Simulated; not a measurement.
# Ir4Se8, r2SCAN: a self-consistent calculation at fixed positions

Program: an electronic-structure code (development build), plane waves with its own PAW datasets. The cell is a known structure type with other elements put in, then strained and with its atoms displaced. It was generated, and needn't be a real material.

## Input

Lengths are in Å, energies in eV and positions fractional. Keys for the starting density, mixing and convergence are left out.

```yaml
crystal:
  lattice:
    - [5.934119, 0.014762, -0.035379]
    - [0.014762, 5.978288, -0.084093]
    - [-0.035379, -0.084093, 6.207036]
  atoms:
    - { symbol: Ir, position: [0.007933, 0.012242, 0.013241] }
    - { symbol: Ir, position: [0.523813, 0.984281, 0.485899] }
    - { symbol: Ir, position: [0.455138, 0.515803, 0.96236] }
    - { symbol: Ir, position: [0.010081, 0.491464, 0.509643] }
    - { symbol: Se, position: [0.357962, 0.370792, 0.372053] }
    - { symbol: Se, position: [0.141222, 0.655992, 0.867316] }
    - { symbol: Se, position: [0.908873, 0.105358, 0.626792] }
    - { symbol: Se, position: [0.598313, 0.835899, 0.153442] }
    - { symbol: Se, position: [0.62412, 0.624727, 0.586909] }
    - { symbol: Se, position: [0.899163, 0.394575, 0.071338] }
    - { symbol: Se, position: [0.105198, 0.899884, 0.373059] }
    - { symbol: Se, position: [0.361217, 0.108549, 0.897965] }
kpoints:
  mp_grid: { grid: [3, 3, 3], shift: [0.0, 0.0, 0.0] }
magnetization:
  spin_polarized: false
scf:
  occupations: { method: tetrahedron }
  lower_state_search: "off"
hamiltonian:
  pseudopotentials: { kind: paw }
  xc: r2scan
basis:
  ecutwfc: 500
```

## Result

- Free energy: -91619.1948 eV per cell, -7634.9329 eV per atom (its zero depends on the PAW datasets)
- Valence electrons: 196
- k-points at the start of the run: 14
- Spin: not polarised

Electrons near each atom are the smooth valence density's integral over a sphere (radii in Å: Ir 1.40, Se 1.40). The spheres may overlap, only waves up to 11 Å⁻¹ are summed, and the values aren't ionic charges.

| Atom | Electrons |
|---|---|
| Ir 1 | 16.33 |
| Ir 2 | 16.22 |
| Ir 3 | 16.33 |
| Ir 4 | 16.11 |
| Se 5 | 15.20 |
| Se 6 | 15.71 |
| Se 7 | 15.28 |
| Se 8 | 15.40 |
| Se 9 | 15.31 |
| Se 10 | 15.16 |
| Se 11 | 15.28 |
| Se 12 | 15.26 |

Long-wave Fourier components of the smooth valence density, as its integral over the cell times exp(-iG·r), in electrons:

| h k l | d, Å | Re | Im |
|---|---|---|---|
| 0 0 1 | 6.205 | -0.34 | 0.09 |
| 0 1 0 | 5.976 | 2.00 | 6.60 |
| 1 0 0 | 5.934 | 4.47 | -10.9 |
| 0 1 -1 | 4.365 | -4.18 | 3.41 |
| 1 0 -1 | 4.313 | 0.38 | -13.5 |
| 1 0 1 | 4.264 | 2.84 | -4.23 |
| 0 1 1 | 4.246 | -0.17 | -6.42 |
| 1 1 0 | 4.221 | -0.54 | -7.88 |
| 1 -1 0 | 4.201 | 8.09 | 9.79 |
| 1 1 -1 | 3.536 | 14.8 | -13.4 |
| 1 -1 1 | 3.497 | 3.83 | -7.94 |
| 1 -1 -1 | 3.461 | 0.81 | 1.09 |
| 1 1 1 | 3.446 | 11.7 | 4.66 |
| 0 0 2 | 3.103 | 48.9 | 7.38 |

This state isn't known to be the ground state.
